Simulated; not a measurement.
# AgMnAu2Sb2, PBE: a self-consistent calculation at fixed positions

Program: an electronic-structure code (development build), plane waves with its own PAW datasets. The cell is a crystal's, with a point defect. It was generated, and needn't be a real material.

## Input

Lengths are in Å, energies in eV and positions fractional. Keys for the starting density, mixing and convergence are left out.

```yaml
crystal:
  lattice:
    - [-3.292731, 0.019989, 3.265328]
    - [3.270828, 0.008709, 3.243426]
    - [-0.01128, 6.48243, 0.028698]
  atoms:
    - { symbol: Ag, position: [0.9987, 0.985457, 0.531136] }
    - { symbol: Mn, position: [0.512377, 0.508175, 0.998073] }
    - { symbol: Au, position: [0.969844, 0.482036, 0.248792] }
    - { symbol: Au, position: [0.483611, 0.997861, 0.711142] }
    - { symbol: Sb, position: [0.972652, 0.018286, 0.99864] }
    - { symbol: Sb, position: [0.460929, 0.548712, 0.483985] }
kpoints:
  mp_grid: { grid: [4, 4, 3], shift: [0.0, 0.5, 0.0] }
magnetization:
  spin_polarized: false
scf:
  occupations: { method: fermi_dirac }
  lower_state_search: "off"
hamiltonian:
  pseudopotentials: { kind: paw }
  xc: pbe
basis:
  ecutwfc: 420
```

## Result

- Free energy: -50753.9789 eV per cell, -8458.9965 eV per atom (its zero depends on the PAW datasets)
- Energy extrapolated to zero smearing: -50753.7956 eV per cell
- Valence electrons: 102
- k-points at the start of the run: 24
- Spin: not polarised

Electrons near each atom are the smooth valence density's integral over a sphere (radii in Å: Ag 1.40, Mn 1.40, Au 1.40, Sb 1.40). The spheres may overlap, only waves up to 11 Å⁻¹ are summed, and the values aren't ionic charges.

| Atom | Electrons |
|---|---|
| Ag 1 | 18.14 |
| Mn 2 | 13.98 |
| Au 3 | 17.93 |
| Au 4 | 18.01 |
| Sb 5 | 12.99 |
| Sb 6 | 13.11 |

Long-wave Fourier components of the smooth valence density, as its integral over the cell times exp(-iG·r), in electrons:

| h k l | d, Å | Re | Im |
|---|---|---|---|
| 0 0 1 | 6.482 | -7.14 | 1.81 |
| 1 0 0 | 4.637 | 3.19 | 1.61 |
| 0 1 0 | 4.606 | 3.68 | 2.71 |
| 1 0 1 | 3.787 | 1.57 | -17.7 |
| 0 1 1 | 3.762 | -10.7 | 25.8 |
| 1 0 -1 | 3.756 | -5.80 | 28.5 |
| 0 1 -1 | 3.748 | -7.36 | -35.8 |
| 1 -1 0 | 3.282 | 16.3 | 4.10 |
| 1 1 0 | 3.254 | 18.5 | -5.32 |
| 0 0 2 | 3.241 | 18.2 | -8.87 |
| 1 -1 1 | 2.932 | 2.46 | 1.11 |
| 1 -1 -1 | 2.924 | 0.97 | -3.31 |
| 1 1 1 | 2.919 | -1.65 | 0.40 |
| 1 1 -1 | 2.898 | 3.07 | -2.84 |

This state isn't known to be the ground state.
